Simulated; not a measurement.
# Br2Ba2H2, r2SCAN: a self-consistent calculation at fixed positions

Program: an electronic-structure code (development build), plane waves with its own PAW datasets. The cell matches entry 1534959 of the Crystallography Open Database, at 1.003 times its volume per atom.

## Input

Lengths are in Å, energies in eV and positions fractional. Keys for the starting density, mixing and convergence are left out.

```yaml
crystal:
  lattice:
    - [4.537123, 0.0, 0.0]
    - [0.0, 4.537123, 0.0]
    - [0.0, 0.0, 7.398354]
  atoms:
    - { symbol: Br, position: [0.25, 0.25, 0.6556] }
    - { symbol: Br, position: [0.75, 0.75, 0.3444] }
    - { symbol: Ba, position: [0.25, 0.25, 0.196] }
    - { symbol: Ba, position: [0.75, 0.75, 0.804] }
    - { symbol: H, position: [0.75, 0.25, 0.0] }
    - { symbol: H, position: [0.25, 0.75, 0.0] }
kpoints:
  mp_grid: { grid: [4, 4, 3], shift: [0.5, 0.5, 0.0] }
magnetization:
  spin_polarized: false
scf:
  occupations: { method: cold, width: 0.1061 }
  lower_state_search: "off"
hamiltonian:
  pseudopotentials: { kind: paw }
  xc: r2scan
basis:
  ecutwfc: 500
```

## Result

- Free energy: -17556.5533 eV per cell, -2926.0922 eV per atom (its zero depends on the PAW datasets)
- Energy extrapolated to zero smearing: -17556.5533 eV per cell
- Valence electrons: 36
- k-points at the start of the run: 6
- Spin: not polarised

Electrons near each atom are the smooth valence density's integral over a sphere (radii in Å: Br 1.40, Ba 1.40, H 0.66). The spheres may overlap, only waves up to 11 Å⁻¹ are summed, and the values aren't ionic charges.

| Atom | Electrons |
|---|---|
| Br 1 | 6.14 |
| Br 2 | 6.14 |
| Ba 3 | 7.33 |
| Ba 4 | 7.33 |
| H 5 | 0.65 |
| H 6 | 0.65 |

Long-wave Fourier components of the smooth valence density, as its integral over the cell times exp(-iG·r), in electrons:

| h k l | d, Å | Re | Im |
|---|---|---|---|
| 0 0 1 | 7.398 | 0.59 | 0.00 |
| 0 1 1 | 3.868 | -2.40 | 0.00 |
| 0 1 -1 | 3.868 | 2.40 | 0.00 |
| 1 0 1 | 3.868 | -2.40 | 0.00 |
| 1 0 -1 | 3.868 | 2.40 | 0.00 |
| 0 0 2 | 3.699 | -8.39 | 0.00 |
| 1 1 0 | 3.208 | -12.4 | 0.00 |
| 1 -1 0 | 3.208 | 12.4 | 0.00 |
| 1 1 1 | 2.943 | 2.61 | 0.00 |
| 1 1 -1 | 2.943 | 2.61 | 0.00 |
| 1 -1 1 | 2.943 | -2.61 | 0.00 |
| 1 -1 -1 | 2.943 | -2.61 | 0.00 |
| 0 1 2 | 2.867 | -8.84 | 0.00 |
| 0 1 -2 | 2.867 | 8.84 | 0.00 |

This state isn't known to be the ground state.
